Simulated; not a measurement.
# O8Mo2Cu2, r2SCAN with spin-orbit coupling: a self-consistent calculation at fixed positions

Program: an electronic-structure code (development build), plane waves with its own PAW datasets. The cell is strained, with displaced atoms. It was generated, and needn't be a real material.

## Input

Lengths are in Å, energies in eV and positions fractional. Keys for the starting density, mixing and convergence are left out.

```yaml
crystal:
  lattice:
    - [4.738977, 0.000929, 0.006082]
    - [-0.216175, 4.854448, 0.006033]
    - [-0.911913, 0.072011, 5.761299]
  atoms:
    - { symbol: O, position: [0.784736, 0.577533, 0.379792] }
    - { symbol: O, position: [0.220428, 0.42469, 0.620324] }
    - { symbol: Mo, position: [0.04101, 0.265454, 0.334079] }
    - { symbol: Mo, position: [0.96627, 0.746537, 0.682396] }
    - { symbol: O, position: [0.218986, 0.949851, 0.401493] }
    - { symbol: O, position: [0.785283, 0.036905, 0.582372] }
    - { symbol: Cu, position: [0.485423, 0.243512, 0.845615] }
    - { symbol: Cu, position: [0.514298, 0.760596, 0.155238] }
    - { symbol: O, position: [0.254111, 0.43296, 0.141912] }
    - { symbol: O, position: [0.745742, 0.567019, 0.855466] }
    - { symbol: O, position: [0.730214, 0.094135, 0.127717] }
    - { symbol: O, position: [0.258797, 0.902231, 0.87459] }
kpoints:
  mp_grid: { grid: [4, 4, 3], shift: [0.5, 0.0, 0.0] }
magnetization:
  noncollinear: true
  spin_orbit: true
scf:
  occupations: { method: fermi_dirac }
hamiltonian:
  pseudopotentials: { kind: paw_fr }
  xc: r2scan
basis:
  ecutwfc: 500
```

## Result

- Free energy: -27729.5124 eV per cell, -2310.7927 eV per atom (its zero depends on the PAW datasets)
- Energy extrapolated to zero smearing: -27729.4422 eV per cell
- Valence electrons: 114
- k-points at the start of the run: 24
- Spin: spinor wavefunctions, with every site's spin moment under 0.01 μB

Electrons near each atom are the smooth valence density's integral over a sphere (radii in Å: O 0.95, Mo 1.40, Cu 1.40). The spheres may overlap, only waves up to 11 Å⁻¹ are summed, and the values aren't ionic charges.

| Atom | Electrons |
|---|---|
| O 1 | 5.77 |
| O 2 | 5.80 |
| Mo 3 | 13.83 |
| Mo 4 | 14.17 |
| O 5 | 5.73 |
| O 6 | 5.81 |
| Cu 7 | 18.94 |
| Cu 8 | 18.98 |
| O 9 | 5.75 |
| O 10 | 5.78 |
| O 11 | 5.73 |
| O 12 | 5.81 |

Long-wave Fourier components of the smooth valence density, as the integral over the cell of the density times exp(-iG·r), in electrons:

| h k l | d, Å | Re | Im |
|---|---|---|---|
| 0 0 1 | 5.762 | 6.32 | -0.03 |
| 0 1 0 | 4.854 | 0.42 | 0.62 |
| 1 0 0 | 4.678 | -9.95 | -0.57 |
| 1 0 -1 | 3.942 | -29.4 | -0.67 |
| 0 1 1 | 3.738 | 7.27 | 0.18 |
| 0 1 -1 | 3.687 | -7.43 | 0.73 |
| 1 -1 0 | 3.441 | 4.19 | -0.12 |
| 1 0 1 | 3.385 | -28.6 | 0.62 |
| 1 1 0 | 3.300 | -9.66 | 0.83 |
| 1 -1 -1 | 3.129 | -41.9 | -2.23 |
| 1 1 -1 | 2.995 | 34.4 | -0.60 |
| 0 0 2 | 2.881 | -16.7 | 1.26 |
| 1 -1 1 | 2.806 | 32.4 | 0.04 |
| 1 1 1 | 2.748 | -30.3 | 1.29 |

A later search on this cell and these settings reached a state 41 meV per atom lower, so the state above isn't the ground state.
